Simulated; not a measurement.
# KMg15O16, r2SCAN: a self-consistent calculation at fixed positions

Program: an electronic-structure code (development build), plane waves with its own PAW datasets. The cell is a crystal's, with a point defect. It was generated, and needn't be a real material.

## Input

Lengths are in Å, energies in eV and positions fractional. Keys for the starting density, mixing and convergence are left out.

```yaml
crystal:
  lattice:
    - [-4.22672837, 4.22672837, 4.22672837]
    - [4.22672837, -4.22672837, 4.22672837]
    - [4.22672837, 4.22672837, -4.22672837]
  atoms:
    - { symbol: K, position: [0.0, 0.0, 0.0] }
    - { symbol: Mg, position: [0.0, 0.25, 0.75] }
    - { symbol: Mg, position: [0.0, 0.5, 0.5] }
    - { symbol: Mg, position: [0.0, 0.75, 0.25] }
    - { symbol: Mg, position: [0.25, 0.0, 0.75] }
    - { symbol: Mg, position: [0.25, 0.25, 0.5] }
    - { symbol: Mg, position: [0.25, 0.5, 0.25] }
    - { symbol: Mg, position: [0.25, 0.75, 0.0] }
    - { symbol: Mg, position: [0.5, 0.0, 0.5] }
    - { symbol: Mg, position: [0.5, 0.25, 0.25] }
    - { symbol: Mg, position: [0.5, 0.5, 0.0] }
    - { symbol: Mg, position: [0.5, 0.75, 0.75] }
    - { symbol: Mg, position: [0.75, 0.0, 0.25] }
    - { symbol: Mg, position: [0.75, 0.25, 0.0] }
    - { symbol: Mg, position: [0.75, 0.5, 0.75] }
    - { symbol: Mg, position: [0.75, 0.75, 0.5] }
    - { symbol: O, position: [0.5, 0.5, 0.5] }
    - { symbol: O, position: [0.5, 0.75, 0.25] }
    - { symbol: O, position: [0.5, 0.0, 0.0] }
    - { symbol: O, position: [0.5, 0.25, 0.75] }
    - { symbol: O, position: [0.75, 0.5, 0.25] }
    - { symbol: O, position: [0.749358708, 0.749358708, 0.0], spin: 0.1667 }
    - { symbol: O, position: [0.749358708, 0.0, 0.749358708], spin: 0.1667 }
    - { symbol: O, position: [0.75, 0.25, 0.5] }
    - { symbol: O, position: [0.0, 0.5, 0.0] }
    - { symbol: O, position: [0.0, 0.749358708, 0.749358708], spin: 0.1667 }
    - { symbol: O, position: [0.0, 0.0, 0.5] }
    - { symbol: O, position: [0.0, 0.250641292, 0.250641292], spin: 0.1667 }
    - { symbol: O, position: [0.25, 0.5, 0.75] }
    - { symbol: O, position: [0.25, 0.75, 0.5] }
    - { symbol: O, position: [0.250641292, 0.0, 0.250641292], spin: 0.1667 }
    - { symbol: O, position: [0.250641292, 0.250641292, 0.0], spin: 0.1667 }
kpoints:
  mp_grid: { grid: [3, 3, 3], shift: [0.5, 0.5, 0.5] }
magnetization:
  spin_polarized: true
scf:
  occupations: { method: gaussian, width: 0.0135 }
hamiltonian:
  pseudopotentials: { kind: paw }
  xc: r2scan
basis:
  ecutwfc: 500
```

## Result

- Free energy: -39579.5835 eV per cell, -1236.8620 eV per atom (its zero depends on the PAW datasets)
- Energy extrapolated to zero smearing: -39579.5825 eV per cell
- Valence electrons: 255
- k-points at the start of the run: 4
- Spin: collinear

Electrons near each atom are the smooth valence density's integral over a sphere (radii in Å: K 1.40, Mg 1.40, O 0.95). The spheres may overlap, only waves up to 11 Å⁻¹ are summed, and the values aren't ionic charges. The spin moments are the program's own, from other spheres that don't overlap.

| Atom | Electrons | Spin moment, μB |
|---|---|---|
| K 1 | 8.91 | 0.09 |
| Mg 2 | 9.66 | 0.00 |
| Mg 3 | 9.68 | 0.00 |
| Mg 4 | 9.66 | 0.00 |
| Mg 5 | 9.66 | 0.00 |
| Mg 6 | 9.66 | 0.00 |
| Mg 7 | 9.66 | 0.00 |
| Mg 8 | 9.66 | 0.00 |
| Mg 9 | 9.68 | 0.00 |
| Mg 10 | 9.66 | 0.00 |
| Mg 11 | 9.68 | 0.00 |
| Mg 12 | 9.66 | 0.00 |
| Mg 13 | 9.66 | 0.00 |
| Mg 14 | 9.66 | 0.00 |
| Mg 15 | 9.66 | 0.00 |
| Mg 16 | 9.66 | 0.00 |
| O 17 | 5.82 | 0.00 |
| O 18 | 5.82 | 0.02 |
| O 19 | 5.82 | 0.00 |
| O 20 | 5.82 | 0.02 |
| O 21 | 5.82 | 0.02 |
| O 22 | 5.80 | 0.13 |
| O 23 | 5.80 | 0.13 |
| O 24 | 5.82 | 0.02 |
| O 25 | 5.82 | 0.00 |
| O 26 | 5.80 | 0.13 |
| O 27 | 5.82 | 0.00 |
| O 28 | 5.80 | 0.13 |
| O 29 | 5.82 | 0.02 |
| O 30 | 5.82 | 0.02 |
| O 31 | 5.80 | 0.13 |
| O 32 | 5.80 | 0.13 |

Long-wave Fourier components of the smooth valence density, as its integral over the cell times exp(-iG·r), in electrons:

| h k l | d, Å | Re | Im |
|---|---|---|---|
| 0 0 1 | 5.978 | -1.34 | 0.00 |
| 0 1 0 | 5.978 | -1.34 | 0.00 |
| 0 1 -1 | 5.978 | -1.34 | 0.00 |
| 1 0 0 | 5.978 | -1.34 | 0.00 |
| 1 0 -1 | 5.978 | -1.34 | 0.00 |
| 1 -1 0 | 5.978 | -1.34 | 0.00 |
| 1 1 -1 | 4.227 | -1.50 | 0.00 |
| 1 -1 1 | 4.227 | -1.50 | 0.00 |
| 1 -1 -1 | 4.227 | -1.50 | 0.00 |
| 0 1 1 | 3.451 | -1.83 | 0.00 |
| 0 1 -2 | 3.451 | -1.83 | 0.00 |
| 0 2 -1 | 3.451 | -1.83 | 0.00 |
| 1 0 1 | 3.451 | -1.83 | 0.00 |
| 1 0 -2 | 3.451 | -1.83 | 0.00 |

This state isn't known to be the ground state.
